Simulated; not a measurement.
# Au4Ba2P8, r2SCAN: a self-consistent calculation at fixed positions

Program: an electronic-structure code (development build), plane waves with its own PAW datasets. The cell is disordered. It was generated, and needn't be a real material.

## Input

Lengths are in Å, energies in eV and positions fractional. Keys for the starting density, mixing and convergence are left out.

```yaml
crystal:
  lattice:
    - [6.978, 0.512469, -0.241063]
    - [-1.132174, 6.978014, -0.317717]
    - [-0.799157, 0.192726, 6.815599]
  atoms:
    - { symbol: Au, position: [0.796788, 0.533636, 0.864256] }
    - { symbol: Au, position: [0.619325, 0.68304, 0.182487] }
    - { symbol: Au, position: [0.982919, 0.278467, 0.144761] }
    - { symbol: Au, position: [0.569553, 0.27107, 0.14665] }
    - { symbol: Ba, position: [0.171498, 0.854748, 0.09149] }
    - { symbol: Ba, position: [0.680688, 0.987849, 0.781774] }
    - { symbol: P, position: [0.320077, 0.489154, 0.328533] }
    - { symbol: P, position: [0.238909, 0.263251, 0.890104] }
    - { symbol: P, position: [0.11406, 0.283476, 0.532096] }
    - { symbol: P, position: [0.2248, 0.586132, 0.726516] }
    - { symbol: P, position: [0.469204, 0.364752, 0.653458] }
    - { symbol: P, position: [0.216522, 0.961744, 0.640578] }
    - { symbol: P, position: [0.869565, 0.956268, 0.381704] }
    - { symbol: P, position: [0.774412, 0.381848, 0.498647] }
kpoints:
  mp_grid: { grid: [3, 3, 3], shift: [0.5, 0.5, 0.0] }
magnetization:
  spin_polarized: false
scf:
  occupations: { method: fermi_dirac, width: 0.0434 }
  lower_state_search: "off"
hamiltonian:
  pseudopotentials: { kind: paw }
  xc: r2scan
basis:
  ecutwfc: 500
```

## Result

- Free energy: -70653.8500 eV per cell, -5046.7036 eV per atom (its zero depends on the PAW datasets)
- Energy extrapolated to zero smearing: -70653.8255 eV per cell
- Valence electrons: 136
- k-points at the start of the run: 14
- Spin: not polarised

Electrons near each atom are the smooth valence density's integral over a sphere (radii in Å: Au 1.40, Ba 1.40, P 1.39). The spheres may overlap, only waves up to 11 Å⁻¹ are summed, and the values aren't ionic charges.

| Atom | Electrons |
|---|---|
| Au 1 | 17.78 |
| Au 2 | 17.75 |
| Au 3 | 17.80 |
| Au 4 | 17.76 |
| Ba 5 | 7.37 |
| Ba 6 | 7.34 |
| P 7 | 4.26 |
| P 8 | 4.37 |
| P 9 | 4.52 |
| P 10 | 4.26 |
| P 11 | 4.45 |
| P 12 | 4.25 |
| P 13 | 4.11 |
| P 14 | 4.23 |

Long-wave Fourier components of the smooth valence density, as its integral over the cell times exp(-iG·r), in electrons:

| h k l | d, Å | Re | Im |
|---|---|---|---|
| 0 1 0 | 7.050 | -23.2 | -17.9 |
| 1 0 0 | 6.898 | -3.15 | 25.3 |
| 0 0 1 | 6.789 | 31.9 | -19.1 |
| 1 0 -1 | 5.244 | -5.89 | 7.35 |
| 1 -1 0 | 5.158 | 6.61 | -6.21 |
| 0 1 -1 | 4.918 | -0.79 | -4.02 |
| 0 1 1 | 4.863 | -18.4 | -3.19 |
| 1 1 0 | 4.730 | 0.74 | -22.0 |
| 1 0 1 | 4.515 | 3.15 | 21.7 |
| 1 -1 -1 | 4.327 | -15.8 | -2.29 |
| 1 1 -1 | 4.097 | 4.50 | -2.00 |
| 1 -1 1 | 3.917 | 9.52 | -17.5 |
| 1 1 1 | 3.696 | -10.3 | -25.5 |
| 0 2 0 | 3.525 | -15.8 | 3.89 |

This state isn't known to be the ground state.
